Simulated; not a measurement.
# SnP, a composed functional: a self-consistent calculation at fixed positions

Program: an electronic-structure code (development build), plane waves with its own PAW datasets. The cell is a known structure type with other elements put in, at an estimated volume. It was generated, and needn't be a real material.

## Input

Lengths are in Å, energies in eV and positions fractional. Keys for the starting density, mixing and convergence are left out.

```yaml
crystal:
  lattice:
    - [0.0, 2.753495, 2.753495]
    - [2.753495, 0.0, 2.753495]
    - [2.753495, 2.753495, 0.0]
  atoms:
    - { symbol: Sn, position: [0.0, 0.0, 0.0] }
    - { symbol: P, position: [0.5, 0.5, 0.5] }
kpoints:
  mp_grid: { grid: [3, 3, 3], shift: [0, 0, 0] }
magnetization:
  spin_polarized: false
scf:
  occupations: { method: fermi_dirac, width: 0.1483 }
hamiltonian:
  pseudopotentials: { kind: paw }
  xc:
    exchange: pbe
    correlation: pbe
    exx: [{ coeff: 0.227, omega: 1.057 }, { coeff: 0.096 }]
basis:
  ecutwfc: 420
```

## Result

The hybrid ran on the mesh above. Its free energy and density were then corrected to a 6×6×6 mesh, by adding the change that a PBE run showed between the two meshes.

- Free energy: -6783.3992 eV per cell, -3391.6996 eV per atom (its zero depends on the PAW datasets)
- Valence electrons: 19
- k-points at the start of the run: 4
- Spin: not polarised

Electrons near each atom are the smooth valence density's integral over a sphere (radii in Å: Sn 1.40, P 1.39). The spheres may overlap, only waves up to 11 Å⁻¹ are summed, and the values aren't ionic charges.

| Atom | Electrons |
|---|---|
| Sn 1 | 12.19 |
| P 2 | 4.52 |

Long-wave Fourier components of the smooth valence density, as its integral over the cell times exp(-iG·r), in electrons:

| h k l | d, Å | Re | Im |
|---|---|---|---|
| 0 0 1 | 3.179 | 6.49 | 0.00 |
| 0 1 0 | 3.179 | 6.49 | 0.00 |
| 1 0 0 | 3.179 | 6.49 | 0.00 |
| 1 1 1 | 3.179 | 6.49 | 0.00 |
| 0 1 1 | 2.753 | 8.96 | 0.00 |
| 1 0 1 | 2.753 | 8.96 | 0.00 |
| 1 1 0 | 2.753 | 8.96 | 0.00 |
| 1 2 1 | 1.947 | 5.24 | 0.00 |
| 2 1 1 | 1.947 | 5.24 | 0.00 |
| 0 1 -1 | 1.947 | 5.24 | 0.00 |
| 1 0 -1 | 1.947 | 5.24 | 0.00 |
| 1 1 2 | 1.947 | 5.24 | 0.00 |
| 1 -1 0 | 1.947 | 5.24 | 0.00 |
| 0 1 2 | 1.660 | 4.08 | 0.00 |

This state isn't known to be the ground state.
